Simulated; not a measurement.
# F8K6C2, PBE: a self-consistent calculation at fixed positions

Program: an electronic-structure code (development build), plane waves with its own PAW datasets. The cell is a known structure type with other elements put in, then strained and with its atoms displaced. It was generated, and needn't be a real material.

## Input

Lengths are in Å, energies in eV and positions fractional. Keys for the starting density, mixing and convergence are left out.

```yaml
crystal:
  lattice:
    - [3.566133, 2.079276, 5.429167]
    - [-3.895379, 2.325104, 5.556322]
    - [0.048271, -4.444062, 5.508297]
  atoms:
    - { symbol: F, position: [0.924209, 0.749873, 0.572121] }
    - { symbol: F, position: [0.574955, 0.92735, 0.743128] }
    - { symbol: F, position: [0.753672, 0.571466, 0.932417] }
    - { symbol: F, position: [0.067627, 0.242357, 0.422517] }
    - { symbol: F, position: [0.44201, 0.074716, 0.249553] }
    - { symbol: F, position: [0.248119, 0.418437, 0.067537] }
    - { symbol: F, position: [0.003115, 0.005134, 0.001712] }
    - { symbol: F, position: [0.501346, 0.489613, 0.515731] }
    - { symbol: K, position: [0.331981, 0.735186, 0.189431] }
    - { symbol: K, position: [0.172817, 0.320827, 0.747473] }
    - { symbol: K, position: [0.730429, 0.183573, 0.329662] }
    - { symbol: K, position: [0.678773, 0.252969, 0.829378] }
    - { symbol: K, position: [0.814516, 0.684033, 0.242551] }
    - { symbol: K, position: [0.246697, 0.825229, 0.681287] }
    - { symbol: C, position: [0.754391, 0.732705, 0.735082] }
    - { symbol: C, position: [0.254104, 0.239726, 0.268127] }
kpoints:
  mp_grid: { grid: [3, 3, 3], shift: [0.0, 0.5, 0.5] }
magnetization:
  spin_polarized: false
scf:
  occupations: { method: gaussian, width: 0.0285 }
  lower_state_search: "off"
hamiltonian:
  pseudopotentials: { kind: paw }
  xc: pbe
basis:
  ecutwfc: 420
```

## Result

- Free energy: -16188.9321 eV per cell, -1011.8083 eV per atom (its zero depends on the PAW datasets)
- Energy extrapolated to zero smearing: -16188.9306 eV per cell
- Valence electrons: 118
- k-points at the start of the run: 14
- Spin: not polarised

Electrons near each atom are the smooth valence density's integral over a sphere (radii in Å: F 0.96, K 1.40, C 1.06). The spheres may overlap, only waves up to 11 Å⁻¹ are summed, and the values aren't ionic charges.

| Atom | Electrons |
|---|---|
| F 1 | 7.00 |
| F 2 | 6.82 |
| F 3 | 6.81 |
| F 4 | 6.97 |
| F 5 | 6.91 |
| F 6 | 6.76 |
| F 7 | 6.69 |
| F 8 | 6.70 |
| K 9 | 7.86 |
| K 10 | 7.88 |
| K 11 | 7.89 |
| K 12 | 7.88 |
| K 13 | 7.86 |
| K 14 | 7.87 |
| C 15 | 5.54 |
| C 16 | 5.56 |

Long-wave Fourier components of the smooth valence density, as its integral over the cell times exp(-iG·r), in electrons:

| h k l | d, Å | Re | Im |
|---|---|---|---|
| 0 1 0 | 6.253 | -0.53 | -1.29 |
| 0 0 1 | 6.169 | -0.79 | 0.28 |
| 1 0 0 | 5.840 | -1.34 | 1.24 |
| 1 1 1 | 5.495 | 1.02 | -0.17 |
| 1 1 0 | 5.153 | -6.32 | 0.23 |
| 1 0 1 | 5.122 | -4.41 | 1.55 |
| 0 1 1 | 5.096 | -6.96 | -0.93 |
| 0 1 -1 | 3.917 | 6.04 | 0.56 |
| 1 -1 0 | 3.723 | 7.51 | -0.68 |
| 1 0 -1 | 3.699 | 7.09 | -1.04 |
| 1 2 1 | 3.552 | 30.7 | 0.88 |
| 1 1 2 | 3.511 | 28.2 | 1.85 |
| 2 1 1 | 3.403 | 27.1 | 0.53 |
| 1 -1 1 | 3.257 | 0.84 | 0.60 |

This state isn't known to be the ground state.
